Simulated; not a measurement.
# B2CoOs2Lu, PBE: a self-consistent calculation at fixed positions

Program: an electronic-structure code (development build), plane waves with its own PAW datasets. The cell is a crystal's, with a point defect. It was generated, and needn't be a real material.

## Input

Lengths are in Å, energies in eV and positions fractional. Keys for the starting density, mixing and convergence are left out.

```yaml
crystal:
  lattice:
    - [5.516916, 0.027694, 0.070887]
    - [-2.734474, 4.769693, -0.051803]
    - [0.039817, -0.01061, 3.115883]
  atoms:
    - { symbol: B, position: [0.320038, 0.667437, 0.982703] }
    - { symbol: B, position: [0.699417, 0.342012, 0.005582] }
    - { symbol: Co, position: [0.497435, 0.995386, 0.511911] }
    - { symbol: Os, position: [0.486581, 0.479117, 0.491763] }
    - { symbol: Os, position: [0.009519, 0.504711, 0.496361] }
    - { symbol: Lu, position: [0.986205, 0.005926, 0.021013] }
kpoints:
  mp_grid: { grid: [4, 4, 6], shift: [0.5, 0.5, 0.0] }
magnetization:
  spin_polarized: false
scf:
  occupations: { method: methfessel_paxton, width: 0.1044 }
  lower_state_search: "off"
hamiltonian:
  pseudopotentials: { kind: paw }
  xc: pbe
basis:
  ecutwfc: 420
```

## Result

- Free energy: -42941.0262 eV per cell, -7156.8377 eV per atom (its zero depends on the PAW datasets)
- Energy extrapolated to zero smearing: -42941.0259 eV per cell
- Valence electrons: 80
- k-points at the start of the run: 48
- Spin: not polarised

Electrons near each atom are the smooth valence density's integral over a sphere (radii in Å: B 1.15, Co 1.39, Os 1.40, Lu 1.40). The spheres may overlap, only waves up to 11 Å⁻¹ are summed, and the values aren't ionic charges.

| Atom | Electrons |
|---|---|
| B 1 | 3.06 |
| B 2 | 3.04 |
| Co 3 | 16.84 |
| Os 4 | 14.94 |
| Os 5 | 15.18 |
| Lu 6 | 22.88 |

Long-wave Fourier components of the smooth valence density, as its integral over the cell times exp(-iG·r), in electrons:

| h k l | d, Å | Re | Im |
|---|---|---|---|
| 1 0 0 | 4.799 | 4.42 | -0.14 |
| 0 1 0 | 4.783 | 8.55 | -1.57 |
| 1 -1 0 | 4.757 | 3.30 | 2.67 |
| 0 0 1 | 3.115 | -11.4 | -1.95 |
| 1 1 0 | 2.773 | 6.25 | 2.53 |
| 2 -1 0 | 2.758 | 13.6 | 3.68 |
| 1 -2 0 | 2.749 | 6.30 | 4.58 |
| 1 -1 1 | 2.637 | 26.1 | -1.28 |
| 1 0 1 | 2.636 | 26.7 | -0.04 |
| 0 1 -1 | 2.619 | 18.6 | 0.56 |
| 0 1 1 | 2.602 | 17.8 | -0.76 |
| 1 0 -1 | 2.591 | 25.8 | 5.43 |
| 1 -1 -1 | 2.576 | 25.5 | 5.08 |
| 2 0 0 | 2.400 | 37.8 | 3.36 |

This state isn't known to be the ground state.
